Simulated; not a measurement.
# Rh8Pr4, PBE: a self-consistent calculation at fixed positions

Program: an electronic-structure code (development build), plane waves with its own PAW datasets. The cell matches entry 1538206 of the Crystallography Open Database, at 0.999 times its volume per atom.

## Input

Lengths are in Å, energies in eV and positions fractional. Keys for the starting density, mixing and convergence are left out.

```yaml
crystal:
  lattice:
    - [3.7894031, 7.57880619, 3.7894031]
    - [3.7894031, 0.0, 3.7894031]
    - [-3.7894031, 0.0, 3.7894031]
  atoms:
    - { symbol: Rh, position: [0.125, 0.625, 0.5], spin: 1.0 }
    - { symbol: Rh, position: [0.625, 0.625, 0.0], spin: 1.0 }
    - { symbol: Rh, position: [0.375, 0.625, 0.75], spin: 1.0 }
    - { symbol: Rh, position: [0.875, 0.625, 0.25], spin: 1.0 }
    - { symbol: Rh, position: [0.375, 0.625, 0.25], spin: 1.0 }
    - { symbol: Rh, position: [0.875, 0.625, 0.75], spin: 1.0 }
    - { symbol: Rh, position: [0.125, 0.125, 0.5], spin: 1.0 }
    - { symbol: Rh, position: [0.625, 0.125, 0.0], spin: 1.0 }
    - { symbol: Pr, position: [0.0, 0.0, 0.0], spin: 2.0 }
    - { symbol: Pr, position: [0.5, 0.0, 0.5], spin: 2.0 }
    - { symbol: Pr, position: [0.25, 0.25, 0.0], spin: 2.0 }
    - { symbol: Pr, position: [0.75, 0.25, 0.5], spin: 2.0 }
kpoints:
  mp_grid: { grid: [3, 4, 4], shift: [0.5, 0.5, 0.5] }
magnetization:
  spin_polarized: true
scf:
  occupations: { method: fermi_dirac, width: 0.0144 }
hamiltonian:
  pseudopotentials: { kind: paw }
  xc: pbe
basis:
  ecutwfc: 420
```

## Result

- Free energy: -78969.4938 eV per cell, -6580.7912 eV per atom (its zero depends on the PAW datasets)
- Energy extrapolated to zero smearing: -78969.4848 eV per cell
- Valence electrons: 188
- k-points at the start of the run: 24 (the crystal's symmetry wasn't imposed)
- Spin: collinear
- Total spin moment of the cell: about 7.9 μB

Electrons near each atom are the smooth valence density's integral over a sphere (radii in Å: Rh 1.40, Pr 1.40). The spheres may overlap, only waves up to 11 Å⁻¹ are summed, and the values aren't ionic charges. The spin moments are the program's own, from other spheres that don't overlap.

| Atom | Electrons | Spin moment, μB |
|---|---|---|
| Rh 1 | 16.38 | -0.12 |
| Rh 2 | 16.38 | -0.12 |
| Rh 3 | 16.38 | -0.12 |
| Rh 4 | 16.38 | -0.12 |
| Rh 5 | 16.38 | -0.12 |
| Rh 6 | 16.38 | -0.12 |
| Rh 7 | 16.37 | -0.12 |
| Rh 8 | 16.37 | -0.12 |
| Pr 9 | 10.57 | 2.02 |
| Pr 10 | 10.57 | 2.02 |
| Pr 11 | 10.57 | 2.02 |
| Pr 12 | 10.57 | 2.02 |

Long-wave Fourier components of the smooth valence density, as its integral over the cell times exp(-iG·r), in electrons:

| h k l | d, Å | Re | Im |
|---|---|---|---|
| 0 1 0 | 4.376 | -21.4 | 21.4 |
| 1 0 1 | 4.376 | -21.4 | 21.4 |
| 1 0 -1 | 4.376 | -21.4 | 21.4 |
| 2 1 0 | 4.376 | -21.4 | -21.4 |
| 0 0 2 | 2.679 | 18.5 | 0.00 |
| 2 2 0 | 2.679 | 18.5 | 0.00 |
| 1 -1 1 | 2.679 | 18.5 | 0.00 |
| 1 -1 -1 | 2.679 | 18.5 | 0.00 |
| 3 1 1 | 2.679 | 18.5 | 0.00 |
| 3 1 -1 | 2.679 | 18.5 | 0.00 |
| 0 1 2 | 2.285 | 29.6 | -29.6 |
| 0 1 -2 | 2.285 | 29.6 | -29.6 |
| 1 2 1 | 2.285 | 29.6 | 29.6 |
| 1 2 -1 | 2.285 | 29.6 | 29.6 |

This state isn't known to be the ground state. An open f shell has many self-consistent states, and a run often ends in a higher one.
